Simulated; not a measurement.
# Ni2S4, RPBE +U: a self-consistent calculation at fixed positions

Program: an electronic-structure code (development build), plane waves with its own PAW datasets. The cell is a known structure type with other elements put in, then strained and with its atoms displaced. It was generated, and needn't be a real material.

## Input

Lengths are in Å, energies in eV and positions fractional. Keys for the starting density, mixing and convergence are left out.

```yaml
crystal:
  lattice:
    - [4.700237, 0.017602, -0.042859]
    - [0.021713, 5.766387, 0.075834]
    - [-0.031972, 0.04586, 3.485681]
  atoms:
    - { symbol: Ni, position: [0.980698, 0.991712, 0.988137], spin: 2.0 }
    - { symbol: Ni, position: [0.498283, 0.483308, 0.493034], spin: -2.0 }
    - { symbol: S, position: [0.227642, 0.371236, 0.030595], spin: 0.0 }
    - { symbol: S, position: [0.822246, 0.588265, 0.979199], spin: 0.0 }
    - { symbol: S, position: [0.679144, 0.069506, 0.517893], spin: 0.0 }
    - { symbol: S, position: [0.346798, 0.876827, 0.485123], spin: 0.0 }
kpoints:
  mp_grid: { grid: [4, 3, 5], shift: [0.5, 0.5, 0.0] }
magnetization:
  spin_polarized: true
scf:
  occupations: { method: methfessel_paxton, width: 0.1464 }
hamiltonian:
  pseudopotentials: { kind: paw }
  xc: rpbe
  hubbard:
    projectors: all-electron-ortho-atomic
    sites: [{ species: Ni, l: d, u_eff: 6.78 }]
basis:
  ecutwfc: 420
```

## Result

- Free energy: -15307.5075 eV per cell, -2551.2513 eV per atom (its zero depends on the PAW datasets)
- Energy extrapolated to zero smearing: -15307.5080 eV per cell
- Valence electrons: 60
- k-points at the start of the run: 30
- Spin: collinear
- Total spin moment of the cell: about -0.2 μB

Electrons near each atom are the smooth valence density's integral over a sphere (radii in Å: Ni 1.38, S 1.32). The spheres may overlap, only waves up to 11 Å⁻¹ are summed, and the values aren't ionic charges. The spin moments are the program's own, from other spheres that don't overlap.

| Atom | Electrons | Spin moment, μB |
|---|---|---|
| Ni 1 | 17.60 | 1.25 |
| Ni 2 | 17.76 | -1.41 |
| S 3 | 5.46 | -0.05 |
| S 4 | 5.36 | -0.03 |
| S 5 | 5.77 | 0.02 |
| S 6 | 5.67 | 0.02 |

Long-wave Fourier components of the smooth valence density, as its integral over the cell times exp(-iG·r), in electrons:

| h k l | d, Å | Re | Im |
|---|---|---|---|
| 0 1 0 | 5.765 | 0.47 | -0.47 |
| 1 0 0 | 4.699 | -1.88 | 1.70 |
| 1 1 0 | 3.657 | 24.0 | 4.44 |
| 1 -1 0 | 3.629 | 25.8 | 0.42 |
| 0 0 1 | 3.484 | -0.05 | 0.31 |
| 0 1 1 | 3.017 | 18.6 | 2.68 |
| 0 1 -1 | 2.948 | 19.3 | -0.77 |
| 0 2 0 | 2.882 | 28.8 | 4.96 |
| 1 0 -1 | 2.824 | 31.0 | -0.27 |
| 1 0 1 | 2.775 | 28.2 | 2.97 |
| 1 -1 -1 | 2.553 | 4.28 | 0.63 |
| 1 1 1 | 2.526 | -3.41 | 1.19 |
| 1 1 -1 | 2.519 | -2.99 | 0.34 |
| 1 -1 1 | 2.475 | 4.44 | 1.04 |

This state isn't known to be the ground state.
